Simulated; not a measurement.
# CdIn2Te4, a composed functional: a self-consistent calculation at fixed positions

Program: an electronic-structure code (development build), plane waves with its own PAW datasets. The cell is strained, with displaced atoms. It was generated, and needn't be a real material.

## Input

Lengths are in Å, energies in eV and positions fractional. Keys for the starting density, mixing and convergence are left out.

```yaml
crystal:
  lattice:
    - [0.049773, 6.215315, 0.090898]
    - [6.278057, 0.049773, 0.045711]
    - [3.118237, 3.041712, -6.206002]
  atoms:
    - { symbol: Cd, position: [0.020374, 0.034733, 0.995716] }
    - { symbol: In, position: [0.47985, 0.488387, 0.024127] }
    - { symbol: In, position: [0.746155, 0.255507, 0.488299] }
    - { symbol: Te, position: [0.38419, 0.390676, 0.73474] }
    - { symbol: Te, position: [0.658611, 0.163238, 0.201669] }
    - { symbol: Te, position: [0.889693, 0.890187, 0.723459] }
    - { symbol: Te, position: [0.13393, 0.617949, 0.243154] }
kpoints:
  mp_grid: { grid: [3, 3, 3], shift: [0.5, 0.0, 0.5] }
magnetization:
  spin_polarized: false
scf:
  occupations: { method: cold, width: 0.0466 }
  lower_state_search: "off"
hamiltonian:
  pseudopotentials: { kind: paw }
  xc: { exchange: { b88: 0.81, pbe: 0.19 }, correlation: pbe }
basis:
  ecutwfc: 420
```

## Result

- Free energy: -47486.3321 eV per cell, -6783.7617 eV per atom (its zero depends on the PAW datasets)
- Energy extrapolated to zero smearing: -47486.3321 eV per cell
- Valence electrons: 110
- k-points at the start of the run: 14
- Spin: not polarised

Electrons near each atom are the smooth valence density's integral over a sphere (radii in Å: Cd 1.40, In 1.40, Te 1.40). The spheres may overlap, only waves up to 11 Å⁻¹ are summed, and the values aren't ionic charges.

| Atom | Electrons |
|---|---|
| Cd 1 | 18.89 |
| In 2 | 11.71 |
| In 3 | 11.59 |
| Te 4 | 14.23 |
| Te 5 | 14.39 |
| Te 6 | 14.15 |
| Te 7 | 14.27 |

Long-wave Fourier components of the smooth valence density, as its integral over the cell times exp(-iG·r), in electrons:

| h k l | d, Å | Re | Im |
|---|---|---|---|
| 0 0 1 | 6.272 | 18.9 | -1.53 |
| 0 1 0 | 5.646 | 3.06 | -17.6 |
| 1 0 0 | 5.633 | 8.43 | 8.02 |
| 0 1 1 | 5.582 | 5.13 | 7.68 |
| 1 0 1 | 5.504 | 6.31 | -11.4 |
| 1 1 1 | 4.450 | 15.2 | -5.70 |
| 1 -1 0 | 4.381 | 16.1 | 2.84 |
| 1 1 0 | 3.683 | 40.3 | 39.2 |
| 1 -1 -1 | 3.610 | 25.3 | -40.3 |
| 1 1 2 | 3.578 | 35.9 | -47.0 |
| 1 -1 1 | 3.574 | 25.7 | 44.4 |
| 1 0 -1 | 3.516 | 3.05 | -9.71 |
| 0 1 -1 | 3.503 | 9.13 | -2.53 |
| 0 1 2 | 3.457 | 7.19 | -11.7 |

This state isn't known to be the ground state.
